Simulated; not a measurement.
# Eu3Ga4Ni4, PBE: a self-consistent calculation at fixed positions

Program: an electronic-structure code (development build), plane waves with its own PAW datasets. The cell is strained, with displaced atoms. It was generated, and needn't be a real material.

## Input

Lengths are in Å, energies in eV and positions fractional. Keys for the starting density, mixing and convergence are left out.

```yaml
crystal:
  lattice:
    - [-3.833652, 3.679106, 3.937543]
    - [3.782135, -3.707898, 3.914819]
    - [3.740697, 3.614943, -3.966336]
  atoms:
    - { symbol: Eu, position: [0.991693, 0.49382, 0.502429] }
    - { symbol: Eu, position: [0.502302, 0.987919, 0.502741] }
    - { symbol: Eu, position: [0.485804, 0.503359, 0.993089] }
    - { symbol: Ga, position: [0.58607, 0.581539, 0.576943] }
    - { symbol: Ga, position: [0.410511, 0.993168, 0.996879] }
    - { symbol: Ga, position: [0.978646, 0.003809, 0.430689] }
    - { symbol: Ga, position: [0.999705, 0.429118, 0.993846] }
    - { symbol: Ni, position: [0.224714, 0.216699, 0.20148] }
    - { symbol: Ni, position: [0.757541, 0.988591, 0.993599] }
    - { symbol: Ni, position: [0.007121, 0.003743, 0.779062] }
    - { symbol: Ni, position: [0.997935, 0.764779, 0.987545] }
kpoints:
  mp_grid: { grid: [4, 4, 4], shift: [0.0, 0.5, 0.0] }
magnetization:
  spin_polarized: false
scf:
  occupations: { method: fermi_dirac }
  lower_state_search: "off"
hamiltonian:
  pseudopotentials: { kind: paw }
  xc: pbe
basis:
  ecutwfc: 420
```

## Result

- Free energy: -64775.3766 eV per cell, -5888.6706 eV per atom (its zero depends on the PAW datasets)
- Energy extrapolated to zero smearing: -64774.0596 eV per cell
- Valence electrons: 175
- k-points at the start of the run: 32
- Spin: not polarised

Electrons near each atom are the smooth valence density's integral over a sphere (radii in Å: Eu 1.40, Ga 1.40, Ni 1.38). The spheres may overlap, only waves up to 11 Å⁻¹ are summed, and the values aren't ionic charges.

| Atom | Electrons |
|---|---|
| Eu 1 | 14.77 |
| Eu 2 | 14.76 |
| Eu 3 | 14.75 |
| Ga 4 | 12.12 |
| Ga 5 | 12.16 |
| Ga 6 | 12.12 |
| Ga 7 | 12.13 |
| Ni 8 | 17.81 |
| Ni 9 | 17.72 |
| Ni 10 | 17.97 |
| Ni 11 | 17.82 |

Long-wave Fourier components of the smooth valence density, as its integral over the cell times exp(-iG·r), in electrons:

| h k l | d, Å | Re | Im |
|---|---|---|---|
| 1 0 -1 | 5.468 | 24.7 | -8.52 |
| 0 1 0 | 5.395 | 26.4 | 2.78 |
| 0 1 -1 | 5.364 | 26.5 | -0.23 |
| 1 0 0 | 5.322 | 25.7 | 0.70 |
| 1 -1 0 | 5.302 | 25.1 | 2.10 |
| 0 0 1 | 5.171 | 29.1 | 4.59 |
| 1 1 -1 | 3.926 | 3.82 | 1.48 |
| 1 -1 -1 | 3.760 | 7.76 | -2.49 |
| 1 -1 1 | 3.646 | 9.04 | -1.05 |
| 2 0 -1 | 3.161 | -12.0 | -11.7 |
| 1 1 -2 | 3.149 | -6.29 | 2.16 |
| 0 2 -1 | 3.149 | -6.90 | -9.38 |
| 2 -1 -1 | 3.112 | -11.4 | -14.5 |
| 1 1 0 | 3.104 | -10.5 | 4.65 |

This state isn't known to be the ground state.
